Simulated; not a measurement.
# Sc2As2Rh3Na, PBE: a self-consistent calculation at fixed positions

Program: an electronic-structure code (development build), plane waves with its own PAW datasets. The cell is a stack of two films. It was generated, and needn't be a real material.

## Input

Lengths are in Å, energies in eV and positions fractional. Keys for the starting density, mixing and convergence are left out.

```yaml
crystal:
  lattice:
    - [3.903427, -0.006791, -0.000104]
    - [0.006791, -3.957901, 0.03441]
    - [-0.000263, -0.086546, 9.958366]
  atoms:
    - { symbol: Sc, position: [0.194026, 0.435437, 0.144774] }
    - { symbol: Sc, position: [0.674591, 0.950525, 0.409595] }
    - { symbol: As, position: [0.697351, 0.922862, 0.1315] }
    - { symbol: As, position: [0.200718, 0.397011, 0.420445] }
    - { symbol: Rh, position: [0.633057, 0.067371, 0.65934] }
    - { symbol: Rh, position: [0.66836, 0.580818, 0.873976] }
    - { symbol: Rh, position: [0.159739, 0.090306, 0.878047] }
    - { symbol: Na, position: [0.144515, 0.580296, 0.662267] }
kpoints:
  mp_grid: { grid: [5, 5, 2], shift: [0.0, 0.5, 0.0] }
magnetization:
  spin_polarized: false
scf:
  occupations: { method: fermi_dirac }
  lower_state_search: "off"
hamiltonian:
  pseudopotentials: { kind: paw }
  xc: pbe
basis:
  ecutwfc: 420
```

## Result

- Free energy: -34680.9879 eV per cell, -4335.1235 eV per atom (its zero depends on the PAW datasets)
- Energy extrapolated to zero smearing: -34680.8566 eV per cell
- Valence electrons: 112
- k-points at the start of the run: 26
- Spin: not polarised

Electrons near each atom are the smooth valence density's integral over a sphere (radii in Å: Sc 1.40, As 1.40, Rh 1.40, Na 1.40). The spheres may overlap, only waves up to 11 Å⁻¹ are summed, and the values aren't ionic charges.

| Atom | Electrons |
|---|---|
| Sc 1 | 9.48 |
| Sc 2 | 9.65 |
| As 3 | 14.10 |
| As 4 | 14.21 |
| Rh 5 | 16.07 |
| Rh 6 | 15.98 |
| Rh 7 | 15.97 |
| Na 8 | 8.69 |

Long-wave Fourier components of the smooth valence density, as its integral over the cell times exp(-iG·r), in electrons:

| h k l | d, Å | Re | Im |
|---|---|---|---|
| 0 0 1 | 9.957 | 4.56 | 12.8 |
| 0 0 2 | 4.979 | -1.79 | 5.98 |
| 0 1 0 | 3.957 | 6.18 | -4.72 |
| 1 0 0 | 3.903 | -4.57 | 3.58 |
| 0 1 1 | 3.700 | 2.95 | 8.50 |
| 0 1 -1 | 3.656 | 0.71 | 4.12 |
| 1 0 -1 | 3.634 | 4.03 | 7.11 |
| 1 0 1 | 3.634 | -0.99 | 3.06 |
| 0 0 3 | 3.319 | -12.2 | -8.08 |
| 0 1 2 | 3.124 | 2.99 | -11.1 |
| 0 1 -2 | 3.072 | -7.30 | 6.61 |
| 1 0 -2 | 3.072 | -7.57 | -8.27 |
| 1 0 2 | 3.072 | 10.9 | 0.96 |
| 1 1 0 | 2.784 | -27.0 | 16.4 |

This state isn't known to be the ground state.
